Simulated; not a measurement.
# Os4Se8, r2SCAN: a self-consistent calculation at fixed positions

Program: an electronic-structure code (development build), plane waves with its own PAW datasets. The cell is a known structure type with other elements put in, at an estimated volume. It was generated, and needn't be a real material.

## Input

Lengths are in Å, energies in eV and positions fractional. Keys for the starting density, mixing and convergence are left out.

```yaml
crystal:
  lattice:
    - [7.90433899, 0.0, 0.0]
    - [0.0, 3.97923872, 0.0]
    - [2.62504323, 0.0, 7.48387515]
  atoms:
    - { symbol: Os, position: [0.624, 0.4938, 0.1243] }
    - { symbol: Os, position: [0.124, 0.5062, 0.6243] }
    - { symbol: Os, position: [0.3729, 0.9941, 0.8731] }
    - { symbol: Os, position: [0.8729, 0.0059, 0.3731] }
    - { symbol: Se, position: [0.3623, 0.9862, 0.5728] }
    - { symbol: Se, position: [0.8623, 0.0138, 0.0728] }
    - { symbol: Se, position: [0.8838, 0.052, 0.6747] }
    - { symbol: Se, position: [0.3838, 0.948, 0.1747] }
    - { symbol: Se, position: [0.6366, 0.4464, 0.4209] }
    - { symbol: Se, position: [0.1366, 0.5536, 0.9209] }
    - { symbol: Se, position: [0.1128, 0.5585, 0.3235] }
    - { symbol: Se, position: [0.6128, 0.4415, 0.8235] }
kpoints:
  mp_grid: { grid: [3, 5, 3], shift: [0.0, 0.0, 0.5] }
magnetization:
  spin_polarized: false
scf:
  occupations: { method: fermi_dirac, width: 0.0336 }
  lower_state_search: "off"
hamiltonian:
  pseudopotentials: { kind: paw }
  xc: r2scan
basis:
  ecutwfc: 500
```

## Result

- Free energy: -89410.9791 eV per cell, -7450.9149 eV per atom (its zero depends on the PAW datasets)
- Energy extrapolated to zero smearing: -89410.9552 eV per cell
- Valence electrons: 192
- k-points at the start of the run: 15
- Spin: not polarised

Electrons near each atom are the smooth valence density's integral over a sphere (radii in Å: Os 1.40, Se 1.40). The spheres may overlap, only waves up to 11 Å⁻¹ are summed, and the values aren't ionic charges.

| Atom | Electrons |
|---|---|
| Os 1 | 14.81 |
| Os 2 | 14.81 |
| Os 3 | 14.83 |
| Os 4 | 14.83 |
| Se 5 | 15.12 |
| Se 6 | 15.12 |
| Se 7 | 15.16 |
| Se 8 | 15.16 |
| Se 9 | 15.16 |
| Se 10 | 15.16 |
| Se 11 | 15.16 |
| Se 12 | 15.16 |

Long-wave Fourier components of the smooth valence density, as the integral over the cell of the density times exp(-iG·r), in electrons:

| h k l | d, Å | Re | Im |
|---|---|---|---|
| 1 0 1 | 6.459 | 0.41 | 0.38 |
| 1 0 -1 | 4.579 | -24.0 | -0.20 |
| 0 1 0 | 3.979 | 1.69 | 0.00 |
| 0 0 2 | 3.742 | -1.12 | 0.78 |
| 2 0 0 | 3.729 | -1.33 | 0.11 |
| 0 1 1 | 3.514 | 8.61 | 4.69 |
| 0 1 -1 | 3.514 | -8.61 | 4.69 |
| 1 1 0 | 3.511 | 19.2 | 4.60 |
| 1 -1 0 | 3.511 | -19.2 | -4.60 |
| 1 1 1 | 3.388 | 0.90 | -7.33 |
| 1 -1 1 | 3.388 | 0.90 | -7.33 |
| 2 0 2 | 3.229 | 26.0 | 1.18 |
| 1 1 -1 | 3.004 | 1.19 | 1.47 |
| 1 -1 -1 | 3.004 | 1.19 | 1.47 |

This state isn't known to be the ground state.
